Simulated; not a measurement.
# TaAl3, PBEsol: a self-consistent calculation at fixed positions

Program: an electronic-structure code (development build), plane waves with its own PAW datasets. The cell is strained, with displaced atoms. It was generated, and needn't be a real material.

## Input

Lengths are in Å, energies in eV and positions fractional. Keys for the starting density, mixing and convergence are left out.

```yaml
crystal:
  lattice:
    - [-0.003693, 3.857851, 0.01075]
    - [3.853428, -0.003693, -0.008844]
    - [1.934699, 1.915129, -4.303279]
  atoms:
    - { symbol: Ta, position: [0.504667, 0.49486, 0.999954] }
    - { symbol: Al, position: [0.005249, 0.023457, 0.985038] }
    - { symbol: Al, position: [0.737707, 0.242878, 0.502895] }
    - { symbol: Al, position: [0.25782, 0.762363, 0.487252] }
kpoints:
  mp_grid: { grid: [5, 5, 4], shift: [0.5, 0.0, 0.0] }
magnetization:
  spin_polarized: false
scf:
  occupations: { method: fermi_dirac }
  lower_state_search: "off"
hamiltonian:
  pseudopotentials: { kind: paw }
  xc: pbesol
basis:
  ecutwfc: 420
```

## Result

- Free energy: -11381.3445 eV per cell, -2845.3361 eV per atom (its zero depends on the PAW datasets)
- Energy extrapolated to zero smearing: -11381.3327 eV per cell
- Valence electrons: 22
- k-points at the start of the run: 51
- Spin: not polarised

Electrons near each atom are the smooth valence density's integral over a sphere (radii in Å: Ta 1.40, Al 1.40). The spheres may overlap, only waves up to 11 Å⁻¹ are summed, and the values aren't ionic charges.

| Atom | Electrons |
|---|---|
| Ta 1 | 11.32 |
| Al 2 | 2.37 |
| Al 3 | 2.32 |
| Al 4 | 2.32 |

Long-wave Fourier components of the smooth valence density, as its integral over the cell times exp(-iG·r), in electrons:

| h k l | d, Å | Re | Im |
|---|---|---|---|
| 0 0 1 | 4.304 | 7.75 | 0.05 |
| 1 0 0 | 3.528 | -7.07 | 0.21 |
| 0 1 1 | 3.523 | -6.97 | -0.32 |
| 1 0 1 | 3.513 | -6.90 | 0.29 |
| 0 1 0 | 3.511 | -6.81 | -0.41 |
| 1 -1 0 | 2.729 | 5.49 | -0.35 |
| 1 1 1 | 2.724 | 5.49 | -0.03 |
| 1 -1 -1 | 2.312 | 4.52 | -0.27 |
| 1 0 -1 | 2.308 | -4.32 | 0.12 |
| 0 1 2 | 2.307 | -4.33 | -0.15 |
| 1 1 0 | 2.302 | 4.46 | 0.01 |
| 1 1 2 | 2.301 | 4.45 | 0.02 |
| 1 -1 1 | 2.297 | 4.42 | -0.26 |
| 0 1 -1 | 2.296 | -4.31 | -0.15 |

This state isn't known to be the ground state.
